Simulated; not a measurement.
# Rb4H4, a composed functional: a self-consistent calculation at fixed positions

Program: an electronic-structure code (development build), plane waves with its own PAW datasets. The cell is disordered. It was generated, and needn't be a real material.

## Input

Lengths are in Å, energies in eV and positions fractional. Keys for the starting density, mixing and convergence are left out.

```yaml
crystal:
  lattice:
    - [6.058994, -1.073224, 1.4234]
    - [-0.23744, 6.814057, 1.276679]
    - [0.807259, -0.638354, 5.848042]
  atoms:
    - { symbol: Rb, position: [0.466524, 0.268213, 0.226256] }
    - { symbol: Rb, position: [0.734785, 0.818599, 0.086148] }
    - { symbol: Rb, position: [0.087383, 0.765169, 0.451303] }
    - { symbol: Rb, position: [0.104036, 0.339051, 0.868563] }
    - { symbol: H, position: [0.47842, 0.852346, 0.553145] }
    - { symbol: H, position: [0.272998, 0.98803, 0.743546] }
    - { symbol: H, position: [0.409908, 0.574901, 0.454412] }
    - { symbol: H, position: [0.667883, 0.471686, 0.510489] }
kpoints:
  mp_grid: { grid: [3, 3, 4], shift: [0.5, 0.0, 0.0] }
magnetization:
  spin_polarized: false
scf:
  occupations: { method: gaussian, width: 0.0297 }
  lower_state_search: "off"
hamiltonian:
  pseudopotentials: { kind: paw }
  xc: { exchange: { rpbe: 0.89, b88: 0.11 }, correlation: lyp }
basis:
  ecutwfc: 420
```

## Result

- Free energy: -13157.4219 eV per cell, -1644.6777 eV per atom (its zero depends on the PAW datasets)
- Energy extrapolated to zero smearing: -13157.4219 eV per cell
- Valence electrons: 40
- k-points at the start of the run: 19
- Spin: not polarised

Electrons near each atom are the smooth valence density's integral over a sphere (radii in Å: Rb 1.40, H 0.66). The spheres may overlap, only waves up to 11 Å⁻¹ are summed, and the values aren't ionic charges.

| Atom | Electrons |
|---|---|
| Rb 1 | 7.47 |
| Rb 2 | 7.47 |
| Rb 3 | 7.48 |
| Rb 4 | 7.46 |
| H 5 | 0.58 |
| H 6 | 0.57 |
| H 7 | 0.62 |
| H 8 | 0.58 |

Long-wave Fourier components of the smooth valence density, as its integral over the cell times exp(-iG·r), in electrons:

| h k l | d, Å | Re | Im |
|---|---|---|---|
| 0 1 0 | 6.780 | -1.29 | 1.74 |
| 1 0 0 | 5.748 | 1.28 | -3.19 |
| 0 0 1 | 5.460 | 1.47 | -6.00 |
| 1 0 1 | 5.057 | 3.91 | 14.0 |
| 1 -1 0 | 4.892 | 5.29 | -2.63 |
| 0 1 1 | 4.580 | 3.14 | -8.19 |
| 1 -1 1 | 4.143 | -1.20 | 6.16 |
| 1 1 0 | 4.008 | -6.54 | 7.42 |
| 0 1 -1 | 3.986 | -1.36 | -4.54 |
| 1 1 1 | 3.970 | -1.80 | -3.77 |
| 0 2 0 | 3.390 | -12.4 | 10.6 |
| 1 0 -1 | 3.361 | -3.88 | -2.21 |
| 1 -1 -1 | 3.290 | 12.7 | 10.9 |
| 1 -2 0 | 3.214 | -0.55 | -1.32 |

This state isn't known to be the ground state.
